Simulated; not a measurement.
# YNaS2, a composed functional: a self-consistent calculation at fixed positions

Program: an electronic-structure code (development build), plane waves with its own PAW datasets. The cell matches entry 2019542 of the Crystallography Open Database, at 1.016 times its volume per atom.

## Input

Lengths are in Å, energies in eV and positions fractional. Keys for the starting density, mixing and convergence are left out.

```yaml
crystal:
  lattice:
    - [1.99080285, 1.14939156, 6.65778883]
    - [-1.99080285, 1.14939156, 6.65778883]
    - [0.0, -2.29878313, 6.65778883]
  atoms:
    - { symbol: "Y", position: [0.5, 0.5, 0.5] }
    - { symbol: Na, position: [0.0, 0.0, 0.0] }
    - { symbol: S, position: [0.2426, 0.2426, 0.2426] }
    - { symbol: S, position: [0.7574, 0.7574, 0.7574] }
kpoints:
  mp_grid: { grid: [5, 5, 5], shift: [0.0, 0.0, 0.0] }
magnetization:
  spin_polarized: false
scf:
  occupations: { method: fermi_dirac, width: 0.0462 }
  lower_state_search: "off"
hamiltonian:
  pseudopotentials: { kind: paw }
  xc:
    exchange: { pbe: { weight: 1.0, kappa: 0.791, mu: 0.1097 } }
    correlation: pbe
basis:
  ecutwfc: 420
```

## Result

- Free energy: -7016.3412 eV per cell, -1754.0853 eV per atom (its zero depends on the PAW datasets)
- Energy extrapolated to zero smearing: -7016.3412 eV per cell
- Valence electrons: 32
- k-points at the start of the run: 19
- Spin: not polarised

Electrons near each atom are the smooth valence density's integral over a sphere (radii in Å: Y 1.40, Na 1.40, S 1.32). The spheres may overlap, only waves up to 11 Å⁻¹ are summed, and the values aren't ionic charges.

| Atom | Electrons |
|---|---|
| Y 1 | 8.83 |
| Na 2 | 8.25 |
| S 3 | 5.35 |
| S 4 | 5.35 |

Long-wave Fourier components of the smooth valence density, as its integral over the cell times exp(-iG·r), in electrons:

| h k l | d, Å | Re | Im |
|---|---|---|---|
| 1 1 1 | 6.658 | -2.28 | 0.00 |
| 0 0 1 | 3.398 | 1.37 | 0.00 |
| 0 1 0 | 3.398 | 1.37 | 0.00 |
| 1 0 0 | 3.398 | 1.37 | 0.00 |
| 2 2 2 | 3.329 | 6.73 | 0.00 |
| 1 1 0 | 3.259 | 6.48 | 0.00 |
| 0 1 1 | 3.259 | 6.48 | 0.00 |
| 1 0 1 | 3.259 | 6.48 | 0.00 |
| 1 1 2 | 2.837 | 16.1 | 0.00 |
| 1 2 1 | 2.837 | 16.1 | 0.00 |
| 2 1 1 | 2.837 | 16.1 | 0.00 |
| 2 2 1 | 2.610 | 2.81 | 0.00 |
| 1 2 2 | 2.610 | 2.81 | 0.00 |
| 2 1 2 | 2.610 | 2.81 | 0.00 |

This state isn't known to be the ground state.
